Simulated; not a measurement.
# K2Er2S4, r2SCAN: a self-consistent calculation at fixed positions

Program: an electronic-structure code (development build), plane waves with its own PAW datasets. The cell matches entry 2020014 of the Crystallography Open Database, at 0.968 times its volume per atom.

## Input

Lengths are in Å, energies in eV and positions fractional. Keys for the starting density, mixing and convergence are left out.

```yaml
crystal:
  lattice:
    - [1.97495557, 1.14023703, 7.20911453]
    - [-1.97495557, 1.14023703, 7.20911453]
    - [0.0, -4.56096789, 14.41822906]
  atoms:
    - { symbol: K, position: [0.0, 0.0, 0.0] }
    - { symbol: K, position: [0.0, 0.0, 0.5] }
    - { symbol: Er, position: [0.5, 0.5, 0.25] }
    - { symbol: Er, position: [0.5, 0.5, 0.75] }
    - { symbol: S, position: [0.23407, 0.23407, 0.117035] }
    - { symbol: S, position: [0.23407, 0.23407, 0.617035] }
    - { symbol: S, position: [0.76593, 0.76593, 0.382965] }
    - { symbol: S, position: [0.76593, 0.76593, 0.882965] }
kpoints:
  mp_grid: { grid: [5, 5, 3], shift: [0.5, 0.5, 0.5] }
magnetization:
  spin_polarized: true
scf:
  occupations: { method: fermi_dirac }
hamiltonian:
  pseudopotentials: { kind: paw }
  xc: r2scan
basis:
  ecutwfc: 500
```

## Result

- Free energy: -30924.6417 eV per cell, -3865.5802 eV per atom (its zero depends on the PAW datasets)
- Energy extrapolated to zero smearing: -30924.6415 eV per cell
- Valence electrons: 86
- k-points at the start of the run: 38 (the crystal's symmetry wasn't imposed)
- Spin: collinear
- Total spin moment of the cell: about 0.0 μB

Electrons near each atom are the smooth valence density's integral over a sphere (radii in Å: K 1.40, Er 1.40, S 1.32). The spheres may overlap, only waves up to 11 Å⁻¹ are summed, and the values aren't ionic charges. The spin moments are the program's own, from other spheres that don't overlap.

| Atom | Electrons | Spin moment, μB |
|---|---|---|
| K 1 | 7.87 | 0.00 |
| K 2 | 7.87 | 0.00 |
| Er 3 | 19.82 | -2.96 |
| Er 4 | 19.82 | 2.96 |
| S 5 | 5.46 | 0.00 |
| S 6 | 5.46 | 0.00 |
| S 7 | 5.46 | 0.00 |
| S 8 | 5.46 | 0.00 |

Long-wave Fourier components of the smooth valence density, as its integral over the cell times exp(-iG·r), in electrons:

| h k l | d, Å | Re | Im |
|---|---|---|---|
| 1 1 2 | 7.209 | -30.5 | 0.00 |
| 2 2 4 | 3.605 | 31.8 | 0.00 |
| 1 0 0 | 3.379 | -18.3 | 0.00 |
| 0 1 0 | 3.379 | -18.3 | 0.00 |
| 0 0 2 | 3.379 | -18.3 | 0.00 |
| 1 0 2 | 3.261 | 28.9 | 0.00 |
| 0 1 2 | 3.261 | 28.9 | 0.00 |
| 1 1 0 | 3.261 | 28.9 | 0.00 |
| 2 1 2 | 2.891 | 47.2 | 0.00 |
| 1 2 2 | 2.891 | 47.2 | 0.00 |
| 1 1 4 | 2.891 | 47.2 | 0.00 |
| 2 1 4 | 2.683 | -13.4 | 0.00 |
| 1 2 4 | 2.683 | -13.4 | 0.00 |
| 2 2 2 | 2.683 | -13.4 | 0.00 |

This state isn't known to be the ground state. An open f shell has many self-consistent states, and a run often ends in a higher one.
